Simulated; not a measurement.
# K2SeBr6O, BLYP: a self-consistent calculation at fixed positions

Program: an electronic-structure code (development build), plane waves with its own PAW datasets. The cell is a crystal's, with a point defect. It was generated, and needn't be a real material.

## Input

Lengths are in Å, energies in eV and positions fractional. Keys for the starting density, mixing and convergence are left out.

```yaml
crystal:
  lattice:
    - [-0.175179, 5.244325, 5.368883]
    - [5.157302, -0.087512, 5.281216]
    - [5.174046, 5.173402, -0.104256]
  atoms:
    - { symbol: K, position: [0.261748, 0.252504, 0.250681] }
    - { symbol: K, position: [0.744461, 0.733428, 0.705529] }
    - { symbol: Se, position: [0.957874, 0.026616, 0.974725] }
    - { symbol: Br, position: [0.779939, 0.218902, 0.228094] }
    - { symbol: Br, position: [0.208184, 0.781829, 0.260028] }
    - { symbol: Br, position: [0.287648, 0.767001, 0.733757] }
    - { symbol: Br, position: [0.792305, 0.271836, 0.708609] }
    - { symbol: Br, position: [0.259888, 0.21068, 0.784642] }
    - { symbol: Br, position: [0.741688, 0.732606, 0.267967] }
    - { symbol: O, position: [0.435267, 0.424694, 0.458689] }
kpoints:
  mp_grid: { grid: [3, 3, 3], shift: [0.5, 0.0, 0.5] }
magnetization:
  spin_polarized: false
scf:
  occupations: { method: fermi_dirac }
  lower_state_search: "off"
hamiltonian:
  pseudopotentials: { kind: paw }
  xc: blyp
basis:
  ecutwfc: 420
```

## Result

- Free energy: -25907.0378 eV per cell, -2590.7038 eV per atom (its zero depends on the PAW datasets)
- Energy extrapolated to zero smearing: -25906.9410 eV per cell
- Valence electrons: 82
- k-points at the start of the run: 14
- Spin: not polarised

Electrons near each atom are the smooth valence density's integral over a sphere (radii in Å: K 1.40, Se 1.40, Br 1.40, O 0.95). The spheres may overlap, only waves up to 11 Å⁻¹ are summed, and the values aren't ionic charges.

| Atom | Electrons |
|---|---|
| K 1 | 7.78 |
| K 2 | 7.80 |
| Se 3 | 14.94 |
| Br 4 | 6.07 |
| Br 5 | 5.95 |
| Br 6 | 6.04 |
| Br 7 | 6.11 |
| Br 8 | 5.96 |
| Br 9 | 6.00 |
| O 10 | 5.27 |

Long-wave Fourier components of the smooth valence density, as its integral over the cell times exp(-iG·r), in electrons:

| h k l | d, Å | Re | Im |
|---|---|---|---|
| 1 0 0 | 6.241 | 9.73 | 1.38 |
| 0 0 1 | 6.128 | 5.38 | 0.20 |
| 0 1 0 | 6.106 | 10.8 | -4.47 |
| 1 1 1 | 5.970 | 17.5 | -0.97 |
| 1 1 0 | 5.375 | 13.1 | -0.14 |
| 1 0 1 | 5.251 | 13.5 | 3.60 |
| 0 1 1 | 5.249 | 14.6 | -1.26 |
| 1 0 -1 | 3.825 | 20.4 | 0.80 |
| 1 -1 0 | 3.770 | 20.4 | 3.28 |
| 0 1 -1 | 3.763 | 20.8 | -5.11 |
| 2 1 1 | 3.748 | 13.9 | 11.1 |
| 1 2 1 | 3.689 | 15.2 | 5.05 |
| 1 1 2 | 3.657 | 14.3 | 10.9 |
| 2 1 0 | 3.266 | 13.1 | -0.55 |

This state isn't known to be the ground state.
